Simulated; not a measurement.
# Ni2Sb2Mn2, PBE: a self-consistent calculation at fixed positions

Program: an electronic-structure code (development build), plane waves with its own PAW datasets. The cell is strained, with displaced atoms. It was generated, and needn't be a real material.

## Input

Lengths are in Å, energies in eV and positions fractional. Keys for the starting density, mixing and convergence are left out.

```yaml
crystal:
  lattice:
    - [-2.961043, 5.78021, 3.153708]
    - [2.939046, 0.104783, 2.922145]
    - [2.985526, 2.873195, 0.058302]
  atoms:
    - { symbol: Ni, position: [0.123957, 0.357657, 0.252721] }
    - { symbol: Ni, position: [0.620947, 0.891644, 0.243103] }
    - { symbol: Sb, position: [0.248977, 0.729604, 0.499769] }
    - { symbol: Sb, position: [0.75159, 0.24843, 0.507962] }
    - { symbol: Mn, position: [0.000243, 0.013204, 0.99807] }
    - { symbol: Mn, position: [0.502606, 0.493711, 0.0116] }
kpoints:
  mp_grid: { grid: [3, 5, 5], shift: [0.0, 0.0, 0.5] }
magnetization:
  spin_polarized: false
scf:
  occupations: { method: fermi_dirac }
  lower_state_search: "off"
hamiltonian:
  pseudopotentials: { kind: paw }
  xc: pbe
basis:
  ecutwfc: 420
```

## Result

- Free energy: -32444.1197 eV per cell, -5407.3533 eV per atom (its zero depends on the PAW datasets)
- Energy extrapolated to zero smearing: -32443.8676 eV per cell
- Valence electrons: 96
- k-points at the start of the run: 38
- Spin: not polarised

Electrons near each atom are the smooth valence density's integral over a sphere (radii in Å: Ni 1.38, Sb 1.40, Mn 1.40). The spheres may overlap, only waves up to 11 Å⁻¹ are summed, and the values aren't ionic charges.

| Atom | Electrons |
|---|---|
| Ni 1 | 18.05 |
| Ni 2 | 18.06 |
| Sb 3 | 13.30 |
| Sb 4 | 13.30 |
| Mn 5 | 14.44 |
| Mn 6 | 14.44 |

Long-wave Fourier components of the smooth valence density, as its integral over the cell times exp(-iG·r), in electrons:

| h k l | d, Å | Re | Im |
|---|---|---|---|
| 1 0 0 | 6.901 | 0.00 | -0.03 |
| 0 1 1 | 3.577 | 0.12 | -1.97 |
| 0 1 0 | 3.465 | 1.00 | -3.66 |
| 2 0 0 | 3.450 | 3.73 | -29.3 |
| 1 1 1 | 3.435 | 1.97 | 26.6 |
| 1 0 1 | 3.424 | -1.46 | 1.94 |
| 0 0 1 | 3.341 | 3.25 | -28.8 |
| 1 -1 0 | 3.272 | 2.57 | 29.8 |
| 1 -1 -1 | 2.967 | 11.1 | 0.08 |
| 1 1 0 | 2.946 | 11.0 | 0.04 |
| 2 0 1 | 2.852 | 10.5 | -2.66 |
| 2 1 1 | 2.739 | -2.77 | 0.86 |
| 1 0 -1 | 2.713 | -0.08 | -0.30 |
| 2 -1 0 | 2.621 | 2.98 | -0.78 |

This state isn't known to be the ground state.
